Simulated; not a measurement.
# Tl3Y, PBE: a self-consistent calculation at fixed positions

Program: an electronic-structure code (development build), plane waves with its own PAW datasets. The cell is strained, with displaced atoms. It was generated, and needn't be a real material.

## Input

Lengths are in Å, energies in eV and positions fractional. Keys for the starting density, mixing and convergence are left out.

```yaml
crystal:
  lattice:
    - [4.816631, 0.0216, -0.004756]
    - [0.0216, 4.813227, 0.019395]
    - [-0.004756, 0.019395, 4.840918]
  atoms:
    - { symbol: Tl, position: [0.964739, 0.494491, 0.487511] }
    - { symbol: Tl, position: [0.475375, 0.059324, 0.577685] }
    - { symbol: Tl, position: [0.543767, 0.44644, 0.986232] }
    - { symbol: "Y", position: [0.050474, 0.047942, 0.031572] }
kpoints:
  mp_grid: { grid: [4, 4, 4], shift: [0.0, 0.5, 0.0] }
magnetization:
  spin_polarized: false
scf:
  occupations: { method: fermi_dirac }
  lower_state_search: "off"
hamiltonian:
  pseudopotentials: { kind: paw }
  xc: pbe
basis:
  ecutwfc: 420
```

## Result

- Free energy: -38181.1487 eV per cell, -9545.2872 eV per atom (its zero depends on the PAW datasets)
- Energy extrapolated to zero smearing: -38181.1199 eV per cell
- Valence electrons: 50
- k-points at the start of the run: 32
- Spin: not polarised

Electrons near each atom are the smooth valence density's integral over a sphere (radii in Å: Tl 1.40, Y 1.40). The spheres may overlap, only waves up to 11 Å⁻¹ are summed, and the values aren't ionic charges.

| Atom | Electrons |
|---|---|
| Tl 1 | 11.33 |
| Tl 2 | 11.39 |
| Tl 3 | 11.40 |
| Y 4 | 8.83 |

Long-wave Fourier components of the smooth valence density, as its integral over the cell times exp(-iG·r), in electrons:

| h k l | d, Å | Re | Im |
|---|---|---|---|
| 0 0 1 | 4.841 | -1.12 | 3.18 |
| 1 0 0 | 4.816 | -2.26 | 0.88 |
| 0 1 0 | 4.813 | -2.60 | -9.55 |
| 0 1 1 | 3.427 | 0.68 | 0.74 |
| 1 1 0 | 3.420 | -2.65 | -3.30 |
| 1 0 -1 | 3.418 | -2.99 | 5.63 |
| 1 0 1 | 3.411 | -2.67 | -6.32 |
| 0 1 -1 | 3.399 | -1.69 | -3.86 |
| 1 -1 0 | 3.389 | -2.16 | -9.89 |
| 1 1 1 | 2.799 | 20.4 | -4.59 |
| 1 1 -1 | 2.788 | 22.9 | 0.71 |
| 1 -1 -1 | 2.786 | 19.1 | 2.85 |
| 1 -1 1 | 2.767 | 22.3 | -2.24 |
| 0 0 2 | 2.420 | 16.9 | -4.10 |

This state isn't known to be the ground state.
